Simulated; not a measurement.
# Br4Cd2, r2SCAN: a self-consistent calculation at fixed positions

Program: an electronic-structure code (development build), plane waves with its own PAW datasets. The cell is strained, with displaced atoms. It was generated, and needn't be a real material.

## Input

Lengths are in Å, energies in eV and positions fractional. Keys for the starting density, mixing and convergence are left out.

```yaml
crystal:
  lattice:
    - [2.008201, 3.462656, -0.151413]
    - [-1.941424, 3.424102, -0.003015]
    - [-0.467759, -0.281035, 12.851186]
  atoms:
    - { symbol: Br, position: [0.320823, 0.378538, 0.003994] }
    - { symbol: Br, position: [0.568044, 0.721571, 0.522488] }
    - { symbol: Cd, position: [0.280463, 0.364965, 0.365759] }
    - { symbol: Cd, position: [0.725169, 0.590576, 0.875507] }
    - { symbol: Br, position: [0.867959, 0.097016, 0.264367] }
    - { symbol: Br, position: [0.927276, 0.021968, 0.745184] }
kpoints:
  mp_grid: { grid: [5, 5, 2], shift: [0.0, 0.0, 0.0] }
magnetization:
  spin_polarized: false
scf:
  occupations: { method: fermi_dirac }
  lower_state_search: "off"
hamiltonian:
  pseudopotentials: { kind: paw }
  xc: r2scan
basis:
  ecutwfc: 500
```

## Result

- Free energy: -27713.4038 eV per cell, -4618.9006 eV per atom (its zero depends on the PAW datasets)
- Energy extrapolated to zero smearing: -27713.4038 eV per cell
- Valence electrons: 68
- k-points at the start of the run: 26
- Spin: not polarised

Electrons near each atom are the smooth valence density's integral over a sphere (radii in Å: Br 1.40, Cd 1.40). The spheres may overlap, only waves up to 11 Å⁻¹ are summed, and the values aren't ionic charges.

| Atom | Electrons |
|---|---|
| Br 1 | 6.12 |
| Br 2 | 6.03 |
| Cd 3 | 18.59 |
| Cd 4 | 18.59 |
| Br 5 | 6.19 |
| Br 6 | 6.09 |

Long-wave Fourier components of the smooth valence density, as its integral over the cell times exp(-iG·r), in electrons:

| h k l | d, Å | Re | Im |
|---|---|---|---|
| 0 0 1 | 12.816 | 0.08 | 0.04 |
| 0 0 2 | 6.408 | -1.94 | 34.5 |
| 0 0 3 | 4.272 | 3.81 | 3.55 |
| 1 0 0 | 3.445 | -4.18 | 2.52 |
| 1 1 0 | 3.441 | -9.81 | 0.03 |
| 1 0 -1 | 3.401 | 21.5 | 13.8 |
| 0 1 0 | 3.395 | -18.5 | -4.52 |
| 1 1 -1 | 3.359 | -16.9 | -12.7 |
| 0 1 1 | 3.316 | -19.8 | 6.25 |
| 1 1 1 | 3.287 | 18.8 | -8.07 |
| 1 0 1 | 3.258 | -17.9 | 15.3 |
| 0 1 -1 | 3.248 | 10.8 | 8.01 |
| 0 0 4 | 3.204 | -15.5 | -5.89 |
| 1 0 -2 | 3.149 | -8.30 | 0.11 |

This state isn't known to be the ground state.
